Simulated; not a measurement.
# SrZn2Hg2, PBEsol: a self-consistent calculation at fixed positions

Program: an electronic-structure code (development build), plane waves with its own PAW datasets. The cell is a known structure type with other elements put in, at an estimated volume. It was generated, and needn't be a real material.

## Input

Lengths are in Å, energies in eV and positions fractional. Keys for the starting density, mixing and convergence are left out.

```yaml
crystal:
  lattice:
    - [2.196529, 3.804496, 0.0]
    - [-2.196529, 3.804496, 0.0]
    - [0.0, 0.0, 7.297195]
  atoms:
    - { symbol: Sr, position: [0.0, 0.0, 0.0] }
    - { symbol: Zn, position: [0.3333, 0.3334, 0.6308] }
    - { symbol: Zn, position: [0.6667, 0.6666, 0.3692] }
    - { symbol: Hg, position: [0.3333, 0.3334, 0.2508] }
    - { symbol: Hg, position: [0.6667, 0.6666, 0.7492] }
kpoints:
  mp_grid: { grid: [5, 5, 3], shift: [0.0, 0.0, 0.0] }
magnetization:
  spin_polarized: false
scf:
  occupations: { method: fermi_dirac }
  lower_state_search: "off"
hamiltonian:
  pseudopotentials: { kind: paw }
  xc: pbesol
basis:
  ecutwfc: 420
```

## Result

- Free energy: -37390.6714 eV per cell, -7478.1343 eV per atom (its zero depends on the PAW datasets)
- Energy extrapolated to zero smearing: -37390.6254 eV per cell
- Valence electrons: 74
- k-points at the start of the run: 24
- Spin: not polarised

Electrons near each atom are the smooth valence density's integral over a sphere (radii in Å: Sr 1.40, Zn 1.40, Hg 1.40). The spheres may overlap, only waves up to 11 Å⁻¹ are summed, and the values aren't ionic charges.

| Atom | Electrons |
|---|---|
| Sr 1 | 8.08 |
| Zn 2 | 11.20 |
| Zn 3 | 11.20 |
| Hg 4 | 18.70 |
| Hg 5 | 18.70 |

Long-wave Fourier components of the smooth valence density, as its integral over the cell times exp(-iG·r), in electrons:

| h k l | d, Å | Re | Im |
|---|---|---|---|
| 0 0 1 | 7.297 | -6.93 | 0.00 |
| 0 1 0 | 3.804 | -18.3 | 0.00 |
| 1 0 0 | 3.804 | -18.3 | 0.00 |
| 1 1 0 | 3.804 | -18.3 | 0.00 |
| 0 0 2 | 3.649 | -24.4 | 0.00 |
| 0 1 1 | 3.373 | -0.97 | 0.00 |
| 0 1 -1 | 3.373 | 23.6 | 0.00 |
| 1 0 1 | 3.373 | -0.98 | 0.00 |
| 1 0 -1 | 3.373 | 23.6 | 0.00 |
| 1 1 1 | 3.373 | 23.6 | 0.00 |
| 1 1 -1 | 3.373 | -0.98 | 0.00 |
| 0 1 2 | 2.633 | 2.26 | 0.00 |
| 0 1 -2 | 2.633 | 28.8 | 0.00 |
| 1 0 2 | 2.633 | 2.24 | 0.00 |

This state isn't known to be the ground state.
